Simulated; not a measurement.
# La2Al8Co2, a composed functional: a self-consistent calculation at fixed positions

Program: an electronic-structure code (development build), plane waves with its own PAW datasets. The cell is a slab in vacuum. It was generated, and needn't be a real material.

## Input

Lengths are in Å, energies in eV and positions fractional. Keys for the starting density, mixing and convergence are left out.

```yaml
crystal:
  lattice:
    - [7.029722, 0.0, 0.0]
    - [0.052941, 7.724685, 0.0]
    - [0.0, 0.0, 19.25636643]
  atoms:
    - { symbol: La, position: [0.372294, 0.255661, 0.55368024] }
    - { symbol: La, position: [0.620575, 0.747609, 0.54965589] }
    - { symbol: Al, position: [0.990776, 0.001268, 0.55805972] }
    - { symbol: Al, position: [0.996742, 0.48495, 0.55507338] }
    - { symbol: Al, position: [0.01934, 0.282649, 0.44767398] }
    - { symbol: Al, position: [0.967681, 0.737367, 0.45177435] }
    - { symbol: Co, position: [0.82181, 0.25049, 0.55631024] }
    - { symbol: Co, position: [0.220459, 0.743887, 0.55858754] }
    - { symbol: Al, position: [0.70587, 0.080112, 0.44141246] }
    - { symbol: Al, position: [0.712801, 0.427681, 0.44910969] }
    - { symbol: Al, position: [0.299425, 0.540475, 0.44339484] }
    - { symbol: Al, position: [0.302461, 0.926972, 0.45249129] }
kpoints:
  mp_grid: { grid: [3, 3, 1], shift: [0.5, 0.5, 0.0] }
magnetization:
  spin_polarized: false
scf:
  occupations: { method: fermi_dirac, width: 0.0233 }
  lower_state_search: "off"
hamiltonian:
  pseudopotentials: { kind: paw }
  xc: { exchange: { slater: 0.71, pbe: 0.29 }, correlation: pbe }
efield:
  axis: 3
  dipole_correction: true
  amplitude: 0.294
basis:
  ecutwfc: 420
```

## Result

- Free energy: -26359.8857 eV per cell, -2196.6571 eV per atom (its zero depends on the PAW datasets)
- Energy extrapolated to zero smearing: -26359.8732 eV per cell
- Valence electrons: 80
- k-points at the start of the run: 5
- Spin: not polarised

Electrons near each atom are the smooth valence density's integral over a sphere (radii in Å: La 1.40, Al 1.40, Co 1.39). The spheres may overlap, only waves up to 11 Å⁻¹ are summed, and the values aren't ionic charges.

| Atom | Electrons |
|---|---|
| La 1 | 8.18 |
| La 2 | 8.22 |
| Al 3 | 2.09 |
| Al 4 | 2.27 |
| Al 5 | 2.11 |
| Al 6 | 1.91 |
| Co 7 | 16.75 |
| Co 8 | 16.47 |
| Al 9 | 1.84 |
| Al 10 | 2.05 |
| Al 11 | 1.86 |
| Al 12 | 1.86 |

Long-wave Fourier components of the smooth valence density, as the integral over the cell of the density times exp(-iG·r), in electrons:

| h k l | d, Å | Re | Im |
|---|---|---|---|
| 0 0 1 | 19.256 | -73.6 | 14.9 |
| 0 0 2 | 9.628 | 56.5 | -27.4 |
| 0 1 0 | 7.725 | -2.05 | -0.76 |
| 0 1 1 | 7.169 | 1.72 | 0.62 |
| 0 1 -1 | 7.169 | 2.07 | 0.72 |
| 1 0 0 | 7.030 | 4.00 | -1.15 |
| 1 0 1 | 6.603 | -2.58 | 1.70 |
| 1 0 -1 | 6.603 | -4.54 | 0.25 |
| 0 0 3 | 6.419 | -33.8 | 35.3 |
| 0 1 2 | 6.025 | -1.19 | -0.33 |
| 0 1 -2 | 6.025 | -1.74 | -0.60 |
| 1 0 2 | 5.677 | 0.74 | -1.83 |
| 1 0 -2 | 5.677 | 4.08 | 0.86 |
| 1 1 0 | 5.217 | 20.1 | -3.55 |

This state isn't known to be the ground state. Spin polarisation was switched off, and a magnetic state may lie much lower.
